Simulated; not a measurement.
# La2Pd2F2, LDA with spin-orbit coupling: a self-consistent calculation at fixed positions

Program: an electronic-structure code (development build), plane waves with its own PAW datasets. The cell is a known structure type with other elements put in, then strained and with its atoms displaced. It was generated, and needn't be a real material.

## Input

Lengths are in Å, energies in eV and positions fractional. Keys for the starting density, mixing and convergence are left out.

```yaml
crystal:
  lattice:
    - [3.88069, -0.015673, 0.039364]
    - [-0.015673, 3.952036, 0.04197]
    - [0.06818, 0.072695, 6.80567]
  atoms:
    - { symbol: La, position: [0.272956, 0.242041, 0.222232] }
    - { symbol: La, position: [0.708734, 0.7245, 0.767507] }
    - { symbol: Pd, position: [0.254453, 0.250501, 0.663903], spin: 1, spin_axis: [0.01002, 0.01068, 0.99989] }
    - { symbol: Pd, position: [0.738183, 0.768592, 0.339963], spin: 1, spin_axis: [0.01002, 0.01068, 0.99989] }
    - { symbol: F, position: [0.758568, 0.252465, 0.981759] }
    - { symbol: F, position: [0.2956, 0.754573, 0.001251] }
kpoints:
  mp_grid: { grid: [5, 5, 3], shift: [0.0, 0.5, 0.5] }
magnetization:
  noncollinear: true
  spin_orbit: true
scf:
  occupations: { method: fermi_dirac }
hamiltonian:
  pseudopotentials: { kind: paw_fr }
  xc: lda
basis:
  ecutwfc: 420
```

## Result

- Free energy: -27449.1972 eV per cell, -4574.8662 eV per atom (its zero depends on the PAW datasets)
- Energy extrapolated to zero smearing: -27449.1859 eV per cell
- Valence electrons: 72
- k-points at the start of the run: 75
- Spin: spinor wavefunctions, with every site's spin moment under 0.01 μB

Electrons near each atom are the smooth valence density's integral over a sphere (radii in Å: La 1.40, Pd 1.40, F 0.96). The spheres may overlap, only waves up to 11 Å⁻¹ are summed, and the values aren't ionic charges.

| Atom | Electrons |
|---|---|
| La 1 | 8.33 |
| La 2 | 8.42 |
| Pd 3 | 17.44 |
| Pd 4 | 17.43 |
| F 5 | 6.72 |
| F 6 | 6.74 |

Long-wave Fourier components of the smooth valence density, as its integral over the cell times exp(-iG·r), in electrons:

| h k l | d, Å | Re | Im |
|---|---|---|---|
| 0 0 1 | 6.803 | -1.61 | 1.00 |
| 0 1 0 | 3.951 | 1.01 | -0.16 |
| 1 0 0 | 3.880 | -5.14 | 0.10 |
| 0 1 1 | 3.449 | 12.1 | -2.87 |
| 0 0 2 | 3.402 | -9.51 | 0.88 |
| 1 0 1 | 3.400 | 10.7 | -0.39 |
| 0 1 -1 | 3.385 | -13.5 | 1.84 |
| 1 0 -1 | 3.341 | -12.5 | -0.33 |
| 1 -1 0 | 2.780 | 18.4 | 3.01 |
| 1 1 0 | 2.757 | -18.2 | -2.22 |
| 0 1 2 | 2.606 | -18.9 | 1.46 |
| 1 0 2 | 2.584 | -20.6 | 0.09 |
| 1 1 1 | 2.582 | 21.1 | -1.79 |
| 1 -1 -1 | 2.574 | -20.4 | 0.65 |

This state isn't known to be the ground state.
